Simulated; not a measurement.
# Br18Sc6, PBE: a self-consistent calculation at fixed positions

Program: an electronic-structure code (development build), plane waves with its own PAW datasets. The cell is a slab in vacuum. It was generated, and needn't be a real material.

## Input

Lengths are in Å, energies in eV and positions fractional. Keys for the starting density, mixing and convergence are left out.

```yaml
crystal:
  lattice:
    - [6.263932, 0.0, 0.0]
    - [0.19053, -7.120406, 0.0]
    - [0.0, 0.0, 29.75373337]
  atoms:
    - { symbol: Br, position: [0.639941, 0.431754, 0.40051871] }
    - { symbol: Br, position: [0.150847, 0.057145, 0.5490995] }
    - { symbol: Br, position: [0.650144, 0.677279, 0.71432157] }
    - { symbol: Br, position: [0.841506, 0.176032, 0.28567844] }
    - { symbol: Br, position: [0.350913, 0.794169, 0.44505815] }
    - { symbol: Br, position: [0.849786, 0.420202, 0.5995575] }
    - { symbol: Br, position: [0.342534, 0.049131, 0.34602514] }
    - { symbol: Br, position: [0.823665, 0.672419, 0.50037422] }
    - { symbol: Br, position: [0.332253, 0.288722, 0.65767252] }
    - { symbol: Br, position: [0.185395, 0.575583, 0.33949474] }
    - { symbol: Br, position: [0.668386, 0.176827, 0.50250956] }
    - { symbol: Br, position: [0.185555, 0.811267, 0.65483691] }
    - { symbol: Sc, position: [0.012557, 0.871106, 0.31372687] }
    - { symbol: Sc, position: [0.502087, 0.496321, 0.47284345] }
    - { symbol: Sc, position: [0.016496, 0.102109, 0.63123817] }
    - { symbol: Sc, position: [0.50946, 0.74107, 0.36785808] }
    - { symbol: Sc, position: [0.995999, 0.359144, 0.52486017] }
    - { symbol: Sc, position: [0.495599, 0.981917, 0.67965717] }
    - { symbol: Br, position: [0.82501, 0.935065, 0.38776779] }
    - { symbol: Br, position: [0.338244, 0.549902, 0.55115432] }
    - { symbol: Br, position: [0.826215, 0.167533, 0.7090508] }
    - { symbol: Br, position: [0.675023, 0.674619, 0.28624211] }
    - { symbol: Br, position: [0.173945, 0.295806, 0.44788083] }
    - { symbol: Br, position: [0.678312, 0.926556, 0.60771924] }
kpoints:
  mp_grid: { grid: [3, 3, 1], shift: [0.5, 0.5, 0.0] }
magnetization:
  spin_polarized: false
scf:
  occupations: { method: gaussian, width: 0.0482 }
  lower_state_search: "off"
hamiltonian:
  pseudopotentials: { kind: paw }
  xc: pbe
efield:
  axis: 3
  dipole_correction: true
basis:
  ecutwfc: 420
```

## Result

- Free energy: -62948.9940 eV per cell, -2622.8747 eV per atom (its zero depends on the PAW datasets)
- Energy extrapolated to zero smearing: -62948.9940 eV per cell
- Valence electrons: 192
- k-points at the start of the run: 5
- Spin: not polarised

Electrons near each atom are the smooth valence density's integral over a sphere (radii in Å: Br 1.40, Sc 1.40). The spheres may overlap, only waves up to 11 Å⁻¹ are summed, and the values aren't ionic charges.

| Atom | Electrons |
|---|---|
| Br 1 | 6.25 |
| Br 2 | 6.20 |
| Br 3 | 6.07 |
| Br 4 | 6.08 |
| Br 5 | 6.22 |
| Br 6 | 6.19 |
| Br 7 | 6.16 |
| Br 8 | 6.18 |
| Br 9 | 6.19 |
| Br 10 | 6.20 |
| Br 11 | 6.17 |
| Br 12 | 6.24 |
| Sc 13 | 9.62 |
| Sc 14 | 9.89 |
| Sc 15 | 9.76 |
| Sc 16 | 9.81 |
| Sc 17 | 9.83 |
| Sc 18 | 9.78 |
| Br 19 | 6.18 |
| Br 20 | 6.15 |
| Br 21 | 6.12 |
| Br 22 | 6.10 |
| Br 23 | 6.16 |
| Br 24 | 6.19 |

Long-wave Fourier components of the smooth valence density, as its integral over the cell times exp(-iG·r), in electrons:

| h k l | d, Å | Re | Im |
|---|---|---|---|
| 0 0 1 | 29.754 | -129 | -0.78 |
| 0 0 2 | 14.877 | 11.4 | -0.44 |
| 0 0 3 | 9.918 | 42.2 | 1.73 |
| 0 0 4 | 7.438 | -10.7 | -0.57 |
| 0 1 0 | 7.120 | 8.75 | 4.26 |
| 0 1 1 | 6.925 | 22.1 | 12.1 |
| 0 1 -1 | 6.925 | -15.0 | -7.23 |
| 0 1 2 | 6.423 | -49.6 | -26.7 |
| 0 1 -2 | 6.423 | -4.20 | -2.20 |
| 1 0 0 | 6.262 | -2.64 | 8.92 |
| 1 0 1 | 6.128 | 2.55 | -0.31 |
| 1 0 -1 | 6.128 | 1.40 | -0.14 |
| 0 0 5 | 5.951 | -31.6 | -1.46 |
| 0 1 3 | 5.784 | 47.0 | 24.6 |

This state isn't known to be the ground state.
